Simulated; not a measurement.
# Nb4B8Co4, PBE: a self-consistent calculation at fixed positions

Program: an electronic-structure code (development build), plane waves with its own PAW datasets. The cell is disordered. It was generated, and needn't be a real material.

## Input

Lengths are in Å, energies in eV and positions fractional. Keys for the starting density, mixing and convergence are left out.

```yaml
crystal:
  lattice:
    - [5.952148, 0.105935, -0.194672]
    - [0.281983, 5.158198, 0.795898]
    - [-1.861554, -3.320913, 5.322006]
  atoms:
    - { symbol: Nb, position: [0.782164, 0.152261, 0.194873] }
    - { symbol: Nb, position: [0.591511, 0.62694, 0.132683] }
    - { symbol: Nb, position: [0.384378, 0.34287, 0.326466] }
    - { symbol: Nb, position: [0.669346, 0.720121, 0.756416] }
    - { symbol: B, position: [0.915381, 0.363113, 0.672856] }
    - { symbol: B, position: [0.984937, 0.990934, 0.789743] }
    - { symbol: B, position: [0.367231, 0.814535, 0.443436] }
    - { symbol: B, position: [0.976283, 0.719101, 0.162749] }
    - { symbol: B, position: [0.939302, 0.001753, 0.496143] }
    - { symbol: B, position: [0.15205, 0.042138, 0.361942] }
    - { symbol: B, position: [0.303834, 0.889586, 0.766428] }
    - { symbol: B, position: [0.60963, 0.018234, 0.456356] }
    - { symbol: Co, position: [0.0688, 0.555023, 0.522052] }
    - { symbol: Co, position: [0.698682, 0.231031, 0.811204] }
    - { symbol: Co, position: [0.288413, 0.26137, 0.720576] }
    - { symbol: Co, position: [0.203102, 0.855859, 0.03707] }
kpoints:
  mp_grid: { grid: [3, 4, 3], shift: [0.5, 0.5, 0.0] }
magnetization:
  spin_polarized: false
scf:
  occupations: { method: fermi_dirac }
  lower_state_search: "off"
hamiltonian:
  pseudopotentials: { kind: paw }
  xc: pbe
basis:
  ecutwfc: 420
```

## Result

- Free energy: -39954.9152 eV per cell, -2497.1822 eV per atom (its zero depends on the PAW datasets)
- Energy extrapolated to zero smearing: -39954.7198 eV per cell
- Valence electrons: 144
- k-points at the start of the run: 18
- Spin: not polarised

Electrons near each atom are the smooth valence density's integral over a sphere (radii in Å: Nb 1.40, B 1.15, Co 1.39). The spheres may overlap, only waves up to 11 Å⁻¹ are summed, and the values aren't ionic charges.

| Atom | Electrons |
|---|---|
| Nb 1 | 11.67 |
| Nb 2 | 11.66 |
| Nb 3 | 11.62 |
| Nb 4 | 11.64 |
| B 5 | 2.94 |
| B 6 | 2.91 |
| B 7 | 2.99 |
| B 8 | 2.79 |
| B 9 | 3.18 |
| B 10 | 3.42 |
| B 11 | 2.87 |
| B 12 | 3.09 |
| Co 13 | 17.04 |
| Co 14 | 17.41 |
| Co 15 | 17.09 |
| Co 16 | 17.18 |

Long-wave Fourier components of the smooth valence density, as its integral over the cell times exp(-iG·r), in electrons:

| h k l | d, Å | Re | Im |
|---|---|---|---|
| 0 0 1 | 5.702 | 1.45 | 12.9 |
| 1 0 0 | 5.630 | -3.77 | -4.96 |
| 1 0 -1 | 4.859 | -8.07 | 10.5 |
| 0 1 0 | 4.797 | -3.22 | -9.33 |
| 0 1 -1 | 4.687 | 5.01 | 11.0 |
| 1 1 -1 | 4.012 | 32.3 | -1.67 |
| 1 -1 0 | 3.780 | -4.86 | -7.89 |
| 1 1 0 | 3.535 | 7.02 | 9.97 |
| 1 0 1 | 3.487 | -12.5 | 7.92 |
| 1 -1 1 | 3.297 | 2.76 | -11.1 |
| 0 1 1 | 3.117 | 30.4 | 7.22 |
| 1 1 -2 | 3.075 | 15.8 | -6.89 |
| 0 1 -2 | 3.028 | -17.9 | 29.6 |
| 1 -1 -1 | 3.022 | -3.06 | -9.91 |

This state isn't known to be the ground state.
